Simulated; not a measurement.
# Rh4Zr4Ge4, PBE +U: a self-consistent calculation at fixed positions

Program: an electronic-structure code (development build), plane waves with its own PAW datasets. The cell is a known structure type with other elements put in, at an estimated volume. It was generated, and needn't be a real material.

## Input

Lengths are in Å, energies in eV and positions fractional. Keys for the starting density, mixing and convergence are left out.

```yaml
crystal:
  lattice:
    - [6.639066, 0.0, 0.0]
    - [0.0, 3.963836, 0.0]
    - [0.0, 0.0, 7.642889]
  atoms:
    - { symbol: Rh, position: [0.14473, 0.25, 0.06331] }
    - { symbol: Rh, position: [0.35527, 0.75, 0.56331] }
    - { symbol: Rh, position: [0.64473, 0.25, 0.43669] }
    - { symbol: Rh, position: [0.85527, 0.75, 0.93669] }
    - { symbol: Zr, position: [0.02709, 0.25, 0.68275] }
    - { symbol: Zr, position: [0.47291, 0.75, 0.18275] }
    - { symbol: Zr, position: [0.52709, 0.25, 0.81725] }
    - { symbol: Zr, position: [0.97291, 0.75, 0.31725] }
    - { symbol: Ge, position: [0.25502, 0.25, 0.3786] }
    - { symbol: Ge, position: [0.24498, 0.75, 0.8786] }
    - { symbol: Ge, position: [0.75502, 0.25, 0.1214] }
    - { symbol: Ge, position: [0.74498, 0.75, 0.6214] }
kpoints:
  mp_grid: { grid: [3, 5, 3], shift: [0.5, 0.5, 0.0] }
magnetization:
  spin_polarized: false
scf:
  occupations: { method: fermi_dirac, width: 0.0275 }
  lower_state_search: "off"
hamiltonian:
  pseudopotentials: { kind: paw }
  xc: pbe
  hubbard:
    projectors: all-electron-ortho-atomic
    sites: [{ species: Rh, l: d, u_eff: 1.03 }]
basis:
  ecutwfc: 420
```

## Result

- Free energy: -59535.0876 eV per cell, -4961.2573 eV per atom (its zero depends on the PAW datasets)
- Energy extrapolated to zero smearing: -59535.0778 eV per cell
- Valence electrons: 172
- k-points at the start of the run: 12
- Spin: not polarised

Electrons near each atom are the smooth valence density's integral over a sphere (radii in Å: Rh 1.40, Zr 1.40, Ge 1.40). The spheres may overlap, only waves up to 11 Å⁻¹ are summed, and the values aren't ionic charges.

| Atom | Electrons |
|---|---|
| Rh 1 | 16.48 |
| Rh 2 | 16.48 |
| Rh 3 | 16.48 |
| Rh 4 | 16.48 |
| Zr 5 | 10.00 |
| Zr 6 | 10.00 |
| Zr 7 | 10.00 |
| Zr 8 | 10.00 |
| Ge 9 | 13.42 |
| Ge 10 | 13.42 |
| Ge 11 | 13.42 |
| Ge 12 | 13.42 |

Eigenvalues of the Hubbard occupation matrices (for one spin):

- Rh 1 4d: 0.81 0.82 0.83 0.83 0.88
- Rh 2 4d: 0.81 0.82 0.83 0.83 0.88
- Rh 3 4d: 0.81 0.82 0.83 0.83 0.88
- Rh 4 4d: 0.81 0.82 0.83 0.83 0.88

Long-wave Fourier components of the smooth valence density, as its integral over the cell times exp(-iG·r), in electrons:

| h k l | d, Å | Re | Im |
|---|---|---|---|
| 1 0 1 | 5.012 | 18.8 | 0.00 |
| 1 0 -1 | 5.012 | 18.8 | 0.00 |
| 0 0 2 | 3.821 | 17.6 | 0.00 |
| 0 1 1 | 3.519 | -22.4 | 0.00 |
| 0 1 -1 | 3.519 | 22.4 | 0.00 |
| 2 0 0 | 3.320 | -27.5 | 0.00 |
| 1 0 2 | 3.312 | 11.3 | 0.00 |
| 1 0 -2 | 3.312 | -11.3 | 0.00 |
| 1 1 1 | 3.109 | -1.93 | 0.00 |
| 1 1 -1 | 3.109 | -1.93 | 0.00 |
| 1 -1 1 | 3.109 | 1.93 | 0.00 |
| 1 -1 -1 | 3.109 | 1.93 | 0.00 |
| 2 0 1 | 3.045 | -7.36 | 0.00 |
| 2 0 -1 | 3.045 | 7.36 | 0.00 |

This state isn't known to be the ground state.
